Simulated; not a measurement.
# Rb3Au3Sb2, a composed functional: a self-consistent calculation at fixed positions

Program: an electronic-structure code (development build), plane waves with its own PAW datasets. The cell is disordered. It was generated, and needn't be a real material.

## Input

Lengths are in Å, energies in eV and positions fractional. Keys for the starting density, mixing and convergence are left out.

```yaml
crystal:
  lattice:
    - [6.55955, 0.047635, 0.035896]
    - [0.225013, 6.9407, 1.093308]
    - [0.922969, -0.537042, 6.375925]
  atoms:
    - { symbol: Rb, position: [0.704703, 0.665011, 0.040271] }
    - { symbol: Rb, position: [0.250007, 0.718079, 0.709789] }
    - { symbol: Rb, position: [0.48432, 0.214805, 0.594007] }
    - { symbol: Au, position: [0.232616, 0.47657, 0.236228] }
    - { symbol: Au, position: [0.891121, 0.952569, 0.368422] }
    - { symbol: Au, position: [0.320872, 0.979548, 0.209139] }
    - { symbol: Sb, position: [0.836975, 0.558606, 0.526549] }
    - { symbol: Sb, position: [0.698853, 0.177195, 0.049771] }
kpoints:
  mp_grid: { grid: [3, 3, 3], shift: [0.0, 0.0, 0.0] }
magnetization:
  spin_polarized: false
scf:
  occupations: { method: fermi_dirac }
  lower_state_search: "off"
hamiltonian:
  pseudopotentials: { kind: paw }
  xc: { exchange: { pbe: 0.27, rpbe: 0.73 }, correlation: pbesol }
basis:
  ecutwfc: 420
```

## Result

- Free energy: -62365.7676 eV per cell, -7795.7209 eV per atom (its zero depends on the PAW datasets)
- Energy extrapolated to zero smearing: -62365.7106 eV per cell
- Valence electrons: 114
- k-points at the start of the run: 14
- Spin: not polarised

Electrons near each atom are the smooth valence density's integral over a sphere (radii in Å: Rb 1.40, Au 1.40, Sb 1.40). The spheres may overlap, only waves up to 11 Å⁻¹ are summed, and the values aren't ionic charges.

| Atom | Electrons |
|---|---|
| Rb 1 | 7.51 |
| Rb 2 | 7.47 |
| Rb 3 | 7.49 |
| Au 4 | 17.67 |
| Au 5 | 17.72 |
| Au 6 | 17.72 |
| Sb 7 | 13.03 |
| Sb 8 | 12.97 |

Long-wave Fourier components of the smooth valence density, as its integral over the cell times exp(-iG·r), in electrons:

| h k l | d, Å | Re | Im |
|---|---|---|---|
| 0 1 0 | 7.007 | 6.26 | 4.02 |
| 1 0 0 | 6.485 | 1.11 | 1.31 |
| 0 0 1 | 6.378 | -7.02 | -38.7 |
| 1 0 1 | 4.918 | -28.4 | -7.82 |
| 0 1 1 | 4.892 | 2.41 | -22.1 |
| 1 1 0 | 4.830 | -1.30 | 17.0 |
| 1 -1 0 | 4.691 | -8.08 | -8.21 |
| 0 1 -1 | 4.558 | 6.51 | 5.10 |
| 1 0 -1 | 4.250 | -3.40 | 1.47 |
| 1 1 1 | 4.179 | 13.4 | -1.75 |
| 1 -1 1 | 3.887 | -1.60 | 2.55 |
| 1 -1 -1 | 3.680 | -21.7 | 15.3 |
| 1 1 -1 | 3.589 | -2.30 | -7.81 |
| 0 2 0 | 3.503 | 26.3 | -8.35 |

This state isn't known to be the ground state.
